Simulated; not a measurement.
# Cs2Cr2O8, a composed functional: a self-consistent calculation at fixed positions

Program: an electronic-structure code (development build), plane waves with its own PAW datasets. The cell is a known structure type with other elements put in, at an estimated volume. It was generated, and needn't be a real material.

## Input

Lengths are in Å, energies in eV and positions fractional. Keys for the starting density, mixing and convergence are left out.

```yaml
crystal:
  lattice:
    - [-3.95229212, 3.95229212, 3.47213287]
    - [3.95229212, -3.95229212, 3.47213287]
    - [3.95229212, 3.95229212, -3.47213287]
  atoms:
    - { symbol: Cs, position: [0.0, 0.0, 0.0] }
    - { symbol: Cs, position: [0.75, 0.25, 0.5] }
    - { symbol: Cr, position: [0.5, 0.5, 0.0] }
    - { symbol: Cr, position: [0.25, 0.75, 0.5] }
    - { symbol: O, position: [0.514, 0.332, 0.182] }
    - { symbol: O, position: [0.082, 0.4, 0.318] }
    - { symbol: O, position: [0.15, 0.332, 0.818] }
    - { symbol: O, position: [0.082, 0.764, 0.682] }
    - { symbol: O, position: [0.236, 0.918, 0.318] }
    - { symbol: O, position: [0.668, 0.486, 0.818] }
    - { symbol: O, position: [0.6, 0.918, 0.682] }
    - { symbol: O, position: [0.668, 0.85, 0.182] }
kpoints:
  mp_grid: { grid: [4, 4, 3], shift: [0.5, 0.5, 0.0] }
magnetization:
  spin_polarized: false
scf:
  occupations: { method: fermi_dirac }
  lower_state_search: "off"
hamiltonian:
  pseudopotentials: { kind: paw }
  xc: { exchange: { rpw86: 0.64, pbe: 0.36 }, correlation: pbesol }
basis:
  ecutwfc: 420
```

## Result

- Free energy: -22798.2391 eV per cell, -1899.8533 eV per atom (its zero depends on the PAW datasets)
- Energy extrapolated to zero smearing: -22798.0956 eV per cell
- Valence electrons: 94
- k-points at the start of the run: 16
- Spin: not polarised

Electrons near each atom are the smooth valence density's integral over a sphere (radii in Å: Cs 1.40, Cr 1.40, O 0.95). The spheres may overlap, only waves up to 11 Å⁻¹ are summed, and the values aren't ionic charges.

| Atom | Electrons |
|---|---|
| Cs 1 | 6.74 |
| Cs 2 | 6.74 |
| Cr 3 | 14.26 |
| Cr 4 | 14.26 |
| O 5 | 5.46 |
| O 6 | 5.46 |
| O 7 | 5.46 |
| O 8 | 5.46 |
| O 9 | 5.46 |
| O 10 | 5.46 |
| O 11 | 5.46 |
| O 12 | 5.46 |

Long-wave Fourier components of the smooth valence density, as its integral over the cell times exp(-iG·r), in electrons:

| h k l | d, Å | Re | Im |
|---|---|---|---|
| 0 1 0 | 5.217 | -7.72 | 7.72 |
| 0 1 -1 | 5.217 | -7.72 | -7.72 |
| 1 0 0 | 5.217 | -7.72 | -7.72 |
| 1 0 -1 | 5.217 | -7.72 | 7.72 |
| 1 -1 1 | 3.952 | 37.3 | 0.00 |
| 1 -1 -1 | 3.952 | 37.3 | 0.00 |
| 0 1 1 | 3.150 | -13.5 | -13.5 |
| 0 1 -2 | 3.150 | -13.5 | 13.5 |
| 1 0 1 | 3.150 | -13.5 | 13.5 |
| 1 0 -2 | 3.150 | -13.5 | -13.5 |
| 1 -2 0 | 3.150 | -13.5 | 13.5 |
| 1 -2 1 | 3.150 | -13.5 | -13.5 |
| 2 -1 0 | 3.150 | -13.5 | 13.5 |
| 2 -1 -1 | 3.150 | -13.5 | -13.5 |

This state isn't known to be the ground state.
